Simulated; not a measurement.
# Al2Li2Si2B, a composed functional: a self-consistent calculation at fixed positions

Program: an electronic-structure code (development build), plane waves with its own PAW datasets. The cell is a crystal's, with a point defect. It was generated, and needn't be a real material.

## Input

Lengths are in Å, energies in eV and positions fractional. Keys for the starting density, mixing and convergence are left out.

```yaml
crystal:
  lattice:
    - [-3.032267, 0.032756, 3.04518]
    - [3.023351, 0.115341, 3.036263]
    - [0.082585, 6.078335, 0.148097]
  atoms:
    - { symbol: Al, position: [0.925673, 0.114472, 0.968201] }
    - { symbol: Al, position: [0.527324, 0.515319, 0.490368] }
    - { symbol: Li, position: [0.962676, 0.046768, 0.504681] }
    - { symbol: Li, position: [0.510831, 0.473447, 0.985046] }
    - { symbol: Si, position: [0.006801, 0.545125, 0.235277] }
    - { symbol: Si, position: [0.469845, 0.072761, 0.754478] }
    - { symbol: B, position: [0.942295, 0.53447, 0.786289] }
kpoints:
  mp_grid: { grid: [4, 4, 3], shift: [0.5, 0.5, 0.5] }
magnetization:
  spin_polarized: false
scf:
  occupations: { method: fermi_dirac, width: 0.028 }
  lower_state_search: "off"
hamiltonian:
  pseudopotentials: { kind: paw }
  xc:
    exchange: { pbe: { weight: 1.0, kappa: 1.258, mu: 0.237 } }
    correlation: lyp
basis:
  ecutwfc: 420
```

## Result

- Free energy: -2936.2157 eV per cell, -419.4594 eV per atom (its zero depends on the PAW datasets)
- Energy extrapolated to zero smearing: -2936.2114 eV per cell
- Valence electrons: 23
- k-points at the start of the run: 24
- Spin: not polarised

Electrons near each atom are the smooth valence density's integral over a sphere (radii in Å: Al 1.40, Li 1.40, Si 1.40, B 1.15). The spheres may overlap, only waves up to 11 Å⁻¹ are summed, and the values aren't ionic charges.

| Atom | Electrons |
|---|---|
| Al 1 | 2.37 |
| Al 2 | 2.04 |
| Li 3 | 2.80 |
| Li 4 | 3.15 |
| Si 5 | 3.30 |
| Si 6 | 3.43 |
| B 7 | 2.49 |

Long-wave Fourier components of the smooth valence density, as its integral over the cell times exp(-iG·r), in electrons:

| h k l | d, Å | Re | Im |
|---|---|---|---|
| 0 0 1 | 6.071 | 0.91 | 3.05 |
| 1 0 0 | 4.297 | 1.85 | 1.81 |
| 0 1 0 | 4.280 | -2.59 | -1.78 |
| 0 1 1 | 3.590 | -1.77 | 1.16 |
| 1 0 1 | 3.533 | -2.38 | -1.57 |
| 1 0 -1 | 3.483 | -1.46 | 1.60 |
| 0 1 -1 | 3.413 | -3.91 | -1.60 |
| 1 1 0 | 3.038 | 1.11 | 0.27 |
| 0 0 2 | 3.036 | 1.07 | 1.04 |
| 1 -1 0 | 3.027 | 0.86 | -0.86 |
| 1 1 1 | 2.772 | -0.21 | -0.71 |
| 1 -1 -1 | 2.739 | -1.28 | -0.47 |
| 1 -1 1 | 2.680 | 0.52 | -1.73 |
| 1 1 -1 | 2.665 | -0.45 | 1.01 |

This state isn't known to be the ground state.
